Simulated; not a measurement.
# Sn3RhGa, BLYP: a self-consistent calculation at fixed positions

Program: an electronic-structure code (development build), plane waves with its own PAW datasets. The cell is a known structure type with other elements put in, at an estimated volume. It was generated, and needn't be a real material.

## Input

Lengths are in Å, energies in eV and positions fractional. Keys for the starting density, mixing and convergence are left out.

```yaml
crystal:
  lattice:
    - [0.0, 4.608943, 0.0]
    - [4.608943, 0.0, 0.0]
    - [2.304472, 2.304472, -5.289589]
  atoms:
    - { symbol: Sn, position: [0.75, 0.25, 0.5] }
    - { symbol: Sn, position: [0.25, 0.75, 0.5] }
    - { symbol: Sn, position: [0.429, 0.429, 0.142] }
    - { symbol: Rh, position: [0.659, 0.659, 0.682] }
    - { symbol: Ga, position: [0.0, 0.0, 0.0] }
kpoints:
  mp_grid: { grid: [4, 4, 4], shift: [0.0, 0.0, 0.0] }
magnetization:
  spin_polarized: false
scf:
  occupations: { method: methfessel_paxton, width: 0.016 }
  lower_state_search: "off"
hamiltonian:
  pseudopotentials: { kind: paw }
  xc: blyp
basis:
  ecutwfc: 420
```

## Result

- Free energy: -28330.5851 eV per cell, -5666.1170 eV per atom (its zero depends on the PAW datasets)
- Energy extrapolated to zero smearing: -28330.5850 eV per cell
- Valence electrons: 72
- k-points at the start of the run: 13
- Spin: not polarised

Electrons near each atom are the smooth valence density's integral over a sphere (radii in Å: Sn 1.40, Rh 1.40, Ga 1.40). The spheres may overlap, only waves up to 11 Å⁻¹ are summed, and the values aren't ionic charges.

| Atom | Electrons |
|---|---|
| Sn 1 | 12.46 |
| Sn 2 | 12.46 |
| Sn 3 | 12.43 |
| Rh 4 | 16.74 |
| Ga 5 | 11.64 |

Long-wave Fourier components of the smooth valence density, as its integral over the cell times exp(-iG·r), in electrons:

| h k l | d, Å | Re | Im |
|---|---|---|---|
| 0 0 1 | 5.290 | -10.4 | 4.37 |
| 0 1 0 | 4.225 | -6.05 | 6.83 |
| 1 0 0 | 4.225 | -6.05 | 6.83 |
| 0 1 1 | 4.225 | -6.05 | -6.83 |
| 1 0 1 | 4.225 | -6.05 | -6.83 |
| 1 1 1 | 3.259 | 12.2 | 0.00 |
| 1 -1 0 | 3.259 | 12.2 | 0.00 |
| 0 1 2 | 2.801 | 17.0 | 6.03 |
| 0 1 -1 | 2.801 | 17.0 | -6.03 |
| 1 0 2 | 2.801 | 17.0 | 6.03 |
| 1 0 -1 | 2.801 | 17.0 | -6.03 |
| 1 1 0 | 2.775 | 24.4 | -3.21 |
| 1 1 2 | 2.775 | 24.4 | 3.21 |
| 1 -1 1 | 2.775 | 24.4 | 3.21 |

This state isn't known to be the ground state.
